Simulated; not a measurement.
# C4O4, r2SCAN: a self-consistent calculation at fixed positions

Program: an electronic-structure code (development build), plane waves with its own PAW datasets. The cell is strained, with displaced atoms. It was generated, and needn't be a real material.

## Input

Lengths are in Å, energies in eV and positions fractional. Keys for the starting density, mixing and convergence are left out.

```yaml
crystal:
  lattice:
    - [5.78183767, -0.03455737, -0.00017626]
    - [-0.03455737, 5.80750714, 0.02600017]
    - [-0.00017626, 0.02600017, 5.70103813]
  atoms:
    - { symbol: C, position: [0.94867745, 0.93917574, 0.96220723] }
    - { symbol: C, position: [0.55759693, 0.05523105, 0.44675469] }
    - { symbol: C, position: [0.47975862, 0.54320615, 0.05732949] }
    - { symbol: C, position: [0.06765212, 0.48240639, 0.54210485] }
    - { symbol: O, position: [0.05517208, 0.07986137, 0.07604527] }
    - { symbol: O, position: [0.42959207, 0.91035069, 0.58493718] }
    - { symbol: O, position: [0.57551828, 0.43000166, 0.92788339] }
    - { symbol: O, position: [0.9210802, 0.58103898, 0.42483314] }
kpoints:
  mp_grid: { grid: [3, 3, 3], shift: [0.5, 0.5, 0.5] }
magnetization:
  spin_polarized: false
scf:
  occupations: { method: fermi_dirac }
  lower_state_search: "off"
hamiltonian:
  pseudopotentials: { kind: paw }
  xc: r2scan
basis:
  ecutwfc: 500
```

## Result

- Free energy: -3270.6773 eV per cell, -408.8347 eV per atom (its zero depends on the PAW datasets)
- Energy extrapolated to zero smearing: -3270.6773 eV per cell
- Valence electrons: 40
- k-points at the start of the run: 14
- Spin: not polarised

Electrons near each atom are the smooth valence density's integral over a sphere (radii in Å: C 1.06, O 0.95). The spheres may overlap, only waves up to 11 Å⁻¹ are summed, and the values aren't ionic charges.

| Atom | Electrons |
|---|---|
| C 1 | 4.29 |
| C 2 | 3.64 |
| C 3 | 4.67 |
| C 4 | 4.22 |
| O 5 | 5.86 |
| O 6 | 5.62 |
| O 7 | 5.99 |
| O 8 | 5.84 |

Long-wave Fourier components of the smooth valence density, as its integral over the cell times exp(-iG·r), in electrons:

| h k l | d, Å | Re | Im |
|---|---|---|---|
| 0 1 0 | 5.807 | -0.68 | 1.32 |
| 1 0 0 | 5.782 | -0.11 | 1.29 |
| 0 0 1 | 5.701 | 0.21 | -0.42 |
| 1 -1 0 | 4.122 | 0.61 | -4.37 |
| 0 1 1 | 4.087 | -0.33 | -5.47 |
| 1 1 0 | 4.073 | 0.79 | -4.05 |
| 1 0 1 | 4.059 | 0.81 | -4.27 |
| 1 0 -1 | 4.059 | -0.57 | 6.28 |
| 0 1 -1 | 4.050 | 0.94 | -5.75 |
| 1 -1 -1 | 3.350 | 21.1 | 1.77 |
| 1 -1 1 | 3.330 | 21.0 | -2.04 |
| 1 1 1 | 3.324 | 20.9 | -0.07 |
| 1 1 -1 | 3.304 | 20.3 | -1.67 |
| 0 2 0 | 2.904 | 15.5 | -0.58 |

This state isn't known to be the ground state.
